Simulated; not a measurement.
# H4O4Pb4Br4, PBE: a self-consistent calculation at fixed positions

Program: an electronic-structure code (development build), plane waves with its own PAW datasets. The cell is disordered. It was generated, and needn't be a real material.

## Input

Lengths are in Å, energies in eV and positions fractional. Keys for the starting density, mixing and convergence are left out.

```yaml
crystal:
  lattice:
    - [7.455632, -0.03581, 1.134509]
    - [1.893284, 6.130261, -0.743065]
    - [1.228017, 1.005906, 6.648316]
  atoms:
    - { symbol: H, position: [0.461335, 0.476462, 0.026007] }
    - { symbol: H, position: [0.26042, 0.927217, 0.359324] }
    - { symbol: H, position: [0.001826, 0.977455, 0.192936] }
    - { symbol: H, position: [0.199615, 0.660035, 0.783812] }
    - { symbol: O, position: [0.5151, 0.745824, 0.268757] }
    - { symbol: O, position: [0.276254, 0.177087, 0.196309] }
    - { symbol: O, position: [0.101169, 0.178945, 0.005827] }
    - { symbol: O, position: [0.35328, 0.309199, 0.890864] }
    - { symbol: Pb, position: [0.809106, 0.014729, 0.94745] }
    - { symbol: Pb, position: [0.916396, 0.237779, 0.482074] }
    - { symbol: Pb, position: [0.818704, 0.515151, 0.951327] }
    - { symbol: Pb, position: [0.511814, 0.324297, 0.348993] }
    - { symbol: Br, position: [0.091086, 0.622815, 0.514982] }
    - { symbol: Br, position: [0.302469, 0.017368, 0.656114] }
    - { symbol: Br, position: [0.531875, 0.585502, 0.695809] }
    - { symbol: Br, position: [0.745914, 0.862623, 0.411997] }
kpoints:
  mp_grid: { grid: [3, 3, 3], shift: [0.5, 0.0, 0.0] }
magnetization:
  spin_polarized: false
scf:
  occupations: { method: fermi_dirac }
  lower_state_search: "off"
hamiltonian:
  pseudopotentials: { kind: paw }
  xc: pbe
basis:
  ecutwfc: 420
```

## Result

- Free energy: -61072.1607 eV per cell, -3817.0100 eV per atom (its zero depends on the PAW datasets)
- Energy extrapolated to zero smearing: -61072.0132 eV per cell
- Valence electrons: 112
- k-points at the start of the run: 14
- Spin: not polarised

Electrons near each atom are the smooth valence density's integral over a sphere (radii in Å: H 0.66, O 0.95, Pb 1.40, Br 1.40). The spheres may overlap, only waves up to 11 Å⁻¹ are summed, and the values aren't ionic charges.

| Atom | Electrons |
|---|---|
| H 1 | 0.46 |
| H 2 | 0.40 |
| H 3 | 0.47 |
| H 4 | 0.43 |
| O 5 | 5.33 |
| O 6 | 5.26 |
| O 7 | 5.27 |
| O 8 | 5.21 |
| Pb 9 | 11.84 |
| Pb 10 | 11.82 |
| Pb 11 | 11.86 |
| Pb 12 | 11.85 |
| Br 13 | 6.00 |
| Br 14 | 5.91 |
| Br 15 | 5.99 |
| Br 16 | 5.99 |

Long-wave Fourier components of the smooth valence density, as its integral over the cell times exp(-iG·r), in electrons:

| h k l | d, Å | Re | Im |
|---|---|---|---|
| 1 0 0 | 6.898 | -0.41 | 12.3 |
| 0 0 1 | 6.468 | 0.21 | -4.30 |
| 0 1 0 | 6.223 | -0.94 | -20.1 |
| 1 0 1 | 5.695 | 4.63 | 14.7 |
| 1 1 0 | 5.354 | 0.58 | -6.69 |
| 1 1 1 | 4.712 | -6.22 | 0.32 |
| 0 1 -1 | 4.500 | 7.12 | 0.61 |
| 0 1 1 | 4.469 | -3.31 | -5.19 |
| 1 -1 0 | 4.124 | 15.6 | 1.85 |
| 1 0 -1 | 4.117 | 5.83 | -3.60 |
| 1 -1 1 | 3.827 | 12.2 | -7.10 |
| 1 1 -1 | 3.713 | -9.86 | -1.87 |
| 2 0 1 | 3.540 | -25.4 | -2.78 |
| 2 1 1 | 3.491 | -5.60 | 4.18 |

This state isn't known to be the ground state.
